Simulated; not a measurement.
# S2TlCo2KMgF3, a composed functional +U: a self-consistent calculation at fixed positions

Program: an electronic-structure code (development build), plane waves with its own PAW datasets. The cell is a stack of two films. It was generated, and needn't be a real material.

## Input

Lengths are in Å, energies in eV and positions fractional. Keys for the starting density, mixing and convergence are left out.

```yaml
crystal:
  lattice:
    - [3.912705, 0.000202, -0.002769]
    - [-0.946298, 7.978617, 0.007211]
    - [-0.003998, 0.004661, 5.651207]
  atoms:
    - { symbol: S, position: [0.577575, 0.038595, 0.069215] }
    - { symbol: S, position: [0.944081, 0.754515, 0.451691] }
    - { symbol: Tl, position: [0.265732, 0.39127, 0.253874] }
    - { symbol: Co, position: [0.989689, 0.853935, 0.144875] }
    - { symbol: Co, position: [0.527706, 0.933523, 0.399351] }
    - { symbol: K, position: [0.799643, 0.505246, 0.870366] }
    - { symbol: Mg, position: [0.296546, 0.805005, 0.681046] }
    - { symbol: F, position: [0.290853, 0.29777, 0.684029] }
    - { symbol: F, position: [0.306795, 0.998674, 0.873686] }
    - { symbol: F, position: [0.799522, 0.801552, 0.670714] }
kpoints:
  mp_grid: { grid: [5, 3, 3], shift: [0.0, 0.5, 0.0] }
magnetization:
  spin_polarized: false
scf:
  occupations: { method: fermi_dirac }
  lower_state_search: "off"
hamiltonian:
  pseudopotentials: { kind: paw }
  xc:
    exchange: { pbe: { weight: 1.0, kappa: 0.544, mu: 0.2127 } }
    correlation: { pbe: { weight: 1.0, beta: 0.0496 } }
  hubbard:
    projectors: all-electron-ortho-atomic
    sites: [{ species: Co, l: d, u_eff: 6.81 }]
basis:
  ecutwfc: 420
```

## Result

- Free energy: -29339.2155 eV per cell, -2933.9215 eV per atom (its zero depends on the PAW datasets)
- Energy extrapolated to zero smearing: -29339.1320 eV per cell
- Valence electrons: 99
- k-points at the start of the run: 23
- Spin: not polarised

Electrons near each atom are the smooth valence density's integral over a sphere (radii in Å: S 1.32, Tl 1.40, Co 1.39, K 1.40, Mg 1.40, F 0.96). The spheres may overlap, only waves up to 11 Å⁻¹ are summed, and the values aren't ionic charges.

| Atom | Electrons |
|---|---|
| S 1 | 6.50 |
| S 2 | 7.80 |
| Tl 3 | 11.16 |
| Co 4 | 17.22 |
| Co 5 | 17.21 |
| K 6 | 7.93 |
| Mg 7 | 10.75 |
| F 8 | 6.61 |
| F 9 | 6.92 |
| F 10 | 7.10 |

Eigenvalues of the Hubbard occupation matrices (for one spin):

- Co 4 3d: 0.42 0.85 0.92 0.95 0.97
- Co 5 3d: 0.41 0.91 0.94 0.94 0.97

Long-wave Fourier components of the smooth valence density, as its integral over the cell times exp(-iG·r), in electrons:

| h k l | d, Å | Re | Im |
|---|---|---|---|
| 0 1 0 | 7.979 | 22.8 | 24.9 |
| 0 0 1 | 5.651 | -3.38 | -5.99 |
| 0 1 1 | 4.615 | -2.23 | -13.2 |
| 0 1 -1 | 4.608 | -4.55 | 1.74 |
| 0 2 0 | 3.989 | 3.17 | 43.1 |
| 1 0 0 | 3.885 | -2.52 | -9.96 |
| 1 -1 0 | 3.667 | 1.74 | -10.4 |
| 1 1 0 | 3.342 | -20.1 | 10.8 |
| 0 2 1 | 3.262 | 22.5 | -16.5 |
| 0 2 -1 | 3.257 | -3.11 | 3.09 |
| 1 0 -1 | 3.204 | 11.6 | 5.44 |
| 1 0 1 | 3.200 | 16.5 | -1.63 |
| 1 -1 -1 | 3.079 | -1.96 | -11.9 |
| 1 -1 1 | 3.074 | 14.9 | -19.1 |

This state isn't known to be the ground state.
